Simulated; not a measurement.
# NBiCa3, r2SCAN: a self-consistent calculation at fixed positions

Program: an electronic-structure code (development build), plane waves with its own PAW datasets. The cell is a known structure type with other elements put in, at an estimated volume, with no exact symmetry. It was generated, and needn't be a real material.

## Input

Lengths are in Å, energies in eV and positions fractional. Keys for the starting density, mixing and convergence are left out.

```yaml
crystal:
  lattice:
    - [4.83929629, -0.008915, 0.00171697]
    - [-0.008915, 4.83226585, 0.00573595]
    - [0.00171697, 0.00573595, 4.84381701]
  atoms:
    - { symbol: "N", position: [0.506278, 0.506281, 0.494875] }
    - { symbol: Bi, position: [0.990861, 0.998773, 0.987286] }
    - { symbol: Ca, position: [0.981198, 0.495653, 0.497402] }
    - { symbol: Ca, position: [0.497432, 0.004222, 0.493934] }
    - { symbol: Ca, position: [0.512479, 0.483297, 0.955775] }
kpoints:
  mp_grid: { grid: [4, 4, 4], shift: [0.5, 0.5, 0.5] }
magnetization:
  spin_polarized: false
scf:
  occupations: { method: fermi_dirac }
  lower_state_search: "off"
hamiltonian:
  pseudopotentials: { kind: paw }
  xc: r2scan
basis:
  ecutwfc: 500
```

## Result

- Free energy: -18266.7554 eV per cell, -3653.3511 eV per atom (its zero depends on the PAW datasets)
- Energy extrapolated to zero smearing: -18266.7554 eV per cell
- Valence electrons: 50
- k-points at the start of the run: 32
- Spin: not polarised

Electrons near each atom are the smooth valence density's integral over a sphere (radii in Å: N 1.02, Bi 1.40, Ca 1.40). The spheres may overlap, only waves up to 11 Å⁻¹ are summed, and the values aren't ionic charges.

| Atom | Electrons |
|---|---|
| N 1 | 4.83 |
| Bi 2 | 13.06 |
| Ca 3 | 8.57 |
| Ca 4 | 8.55 |
| Ca 5 | 8.60 |

Long-wave Fourier components of the smooth valence density, as the integral over the cell of the density times exp(-iG·r), in electrons:

| h k l | d, Å | Re | Im |
|---|---|---|---|
| 0 0 1 | 4.844 | -0.98 | 2.46 |
| 1 0 0 | 4.839 | -0.71 | 2.23 |
| 0 1 0 | 4.832 | -0.63 | -0.94 |
| 1 -1 0 | 3.426 | 6.84 | -1.51 |
| 0 1 1 | 3.425 | 7.33 | -1.36 |
| 1 0 1 | 3.425 | 7.00 | -0.51 |
| 1 0 -1 | 3.422 | 7.32 | 0.91 |
| 0 1 -1 | 3.417 | 6.97 | 0.59 |
| 1 1 0 | 3.413 | 6.94 | -0.40 |
| 1 -1 -1 | 2.799 | 19.3 | -2.05 |
| 1 -1 1 | 2.795 | 19.7 | 2.33 |
| 1 1 1 | 2.793 | 19.4 | 3.79 |
| 1 1 -1 | 2.787 | 19.5 | -0.63 |
| 0 0 2 | 2.422 | 21.8 | 3.97 |

This state isn't known to be the ground state.
